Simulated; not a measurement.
# TaMnN2, a composed functional: a self-consistent calculation at fixed positions

Program: an electronic-structure code (development build), plane waves with its own PAW datasets. The cell is a known structure type with other elements put in, at an estimated volume. It was generated, and needn't be a real material.

## Input

Lengths are in Å, energies in eV and positions fractional. Keys for the starting density, mixing and convergence are left out.

```yaml
crystal:
  lattice:
    - [3.13299983, 0.0, 0.0]
    - [-1.56649942, 2.71326124, 0.0]
    - [0.0, -1.80883751, 5.80710895]
  atoms:
    - { symbol: Ta, position: [0.5, 0.0, 0.5] }
    - { symbol: Mn, position: [0.0, 0.0, 0.0], spin: 4.5 }
    - { symbol: "N", position: [0.119, 0.238, 0.357] }
    - { symbol: "N", position: [0.881, 0.762, 0.643] }
kpoints:
  mp_grid: { grid: [4, 4, 2], shift: [0, 0, 0] }
magnetization:
  spin_polarized: true
scf:
  occupations: { method: fermi_dirac }
hamiltonian:
  pseudopotentials: { kind: paw }
  xc:
    exchange: pbe
    correlation: pbe
    exx: { coeff: 0.41, omega: 0.18 }
basis:
  ecutwfc: 420
```

## Result

The hybrid ran on the mesh above. Its free energy and density were then corrected to a 7×7×3 mesh, by adding the change that a PBE run showed between the two meshes.

- Free energy: -14600.8327 eV per cell, -3650.2082 eV per atom (its zero depends on the PAW datasets)
- Valence electrons: 38
- k-points at the start of the run: 14
- Spin: collinear
- Total spin moment of the cell: about 4.1 μB

Electrons near each atom are the smooth valence density's integral over a sphere (radii in Å: Ta 1.40, Mn 1.40, N 1.02). The spheres may overlap, only waves up to 11 Å⁻¹ are summed, and the values aren't ionic charges. The spin moments are the program's own, from other spheres that don't overlap.

| Atom | Electrons | Spin moment, μB |
|---|---|---|
| Ta 1 | 12.18 | -0.02 |
| Mn 2 | 14.13 | 3.86 |
| N 3 | 5.33 | -0.04 |
| N 4 | 5.33 | -0.04 |

Long-wave Fourier components of the smooth valence density, as its integral over the cell times exp(-iG·r), in electrons:

| h k l | d, Å | Re | Im |
|---|---|---|---|
| 0 0 1 | 5.807 | -2.85 | 0.00 |
| 0 0 2 | 2.904 | 14.8 | 0.00 |
| 0 1 -1 | 2.681 | 8.73 | 0.00 |
| 1 -1 0 | 2.681 | 8.76 | 0.00 |
| 1 0 0 | 2.681 | 8.76 | 0.00 |
| 1 0 -1 | 2.591 | 15.2 | 0.00 |
| 0 1 0 | 2.591 | 15.1 | 0.00 |
| 1 -1 1 | 2.591 | 15.2 | 0.00 |
| 0 1 -2 | 2.303 | 7.72 | 0.00 |
| 1 -1 -1 | 2.303 | 7.74 | 0.00 |
| 1 0 1 | 2.303 | 7.74 | 0.00 |
| 1 -1 2 | 2.141 | 0.13 | 0.00 |
| 0 1 1 | 2.141 | 0.10 | 0.00 |
| 1 0 -2 | 2.141 | 0.13 | 0.00 |

A later search on this cell and these settings reached a state 2.3 meV per atom lower, so the state above isn't the ground state.
